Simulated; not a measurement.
# Pd2C2O6, r2SCAN: a self-consistent calculation at fixed positions

Program: an electronic-structure code (development build), plane waves with its own PAW datasets. The cell is a known structure type with other elements put in, then strained and with its atoms displaced. It was generated, and needn't be a real material.

## Input

Lengths are in Å, energies in eV and positions fractional. Keys for the starting density, mixing and convergence are left out.

```yaml
crystal:
  lattice:
    - [2.378795, 4.149669, 0.112698]
    - [-2.318969, 4.115129, 0.116307]
    - [-2.342763, 1.501329, 5.013299]
  atoms:
    - { symbol: Pd, position: [0.997085, 0.028626, 0.99747] }
    - { symbol: Pd, position: [0.503284, 0.016046, 0.487403] }
    - { symbol: C, position: [0.252887, 0.498296, 0.739033] }
    - { symbol: C, position: [0.724178, 0.506623, 0.237601] }
    - { symbol: O, position: [0.518036, 0.234693, 0.755542] }
    - { symbol: O, position: [0.245475, 0.782965, 0.744782] }
    - { symbol: O, position: [0.953197, 0.511273, 0.741213] }
    - { symbol: O, position: [0.490693, 0.774403, 0.2681] }
    - { symbol: O, position: [0.769993, 0.193639, 0.262447] }
    - { symbol: O, position: [0.026745, 0.512428, 0.249624] }
kpoints:
  mp_grid: { grid: [5, 5, 4], shift: [0.5, 0.0, 0.5] }
magnetization:
  spin_polarized: false
scf:
  occupations: { method: cold, width: 0.2679 }
  lower_state_search: "off"
hamiltonian:
  pseudopotentials: { kind: paw }
  xc: r2scan
basis:
  ecutwfc: 500
```

## Result

- Free energy: -17877.4034 eV per cell, -1787.7403 eV per atom (its zero depends on the PAW datasets)
- Energy extrapolated to zero smearing: -17877.4062 eV per cell
- Valence electrons: 80
- k-points at the start of the run: 50
- Spin: not polarised

Electrons near each atom are the smooth valence density's integral over a sphere (radii in Å: Pd 1.40, C 1.06, O 0.95). The spheres may overlap, only waves up to 11 Å⁻¹ are summed, and the values aren't ionic charges.

| Atom | Electrons |
|---|---|
| Pd 1 | 17.44 |
| Pd 2 | 17.49 |
| C 3 | 5.70 |
| C 4 | 5.34 |
| O 5 | 6.08 |
| O 6 | 5.89 |
| O 7 | 5.87 |
| O 8 | 5.99 |
| O 9 | 5.97 |
| O 10 | 5.77 |

Long-wave Fourier components of the smooth valence density, as its integral over the cell times exp(-iG·r), in electrons:

| h k l | d, Å | Re | Im |
|---|---|---|---|
| 0 0 1 | 4.968 | -1.21 | -0.88 |
| 1 0 0 | 3.987 | 0.09 | 1.32 |
| 0 1 1 | 3.944 | 0.37 | -3.43 |
| 1 1 0 | 3.921 | -0.09 | -0.15 |
| 1 1 1 | 3.699 | 15.8 | -1.72 |
| 1 0 -1 | 3.559 | 14.7 | -0.86 |
| 0 1 0 | 3.520 | 15.1 | -2.62 |
| 1 0 1 | 2.796 | 31.2 | 0.76 |
| 0 1 2 | 2.785 | 30.5 | -0.43 |
| 1 1 -1 | 2.692 | 28.8 | -3.96 |
| 0 0 2 | 2.484 | -6.48 | 2.42 |
| 1 1 2 | 2.483 | 0.26 | -1.38 |
| 2 1 0 | 2.389 | 13.6 | -2.68 |
| 1 0 -2 | 2.383 | 0.76 | 2.40 |

This state isn't known to be the ground state.
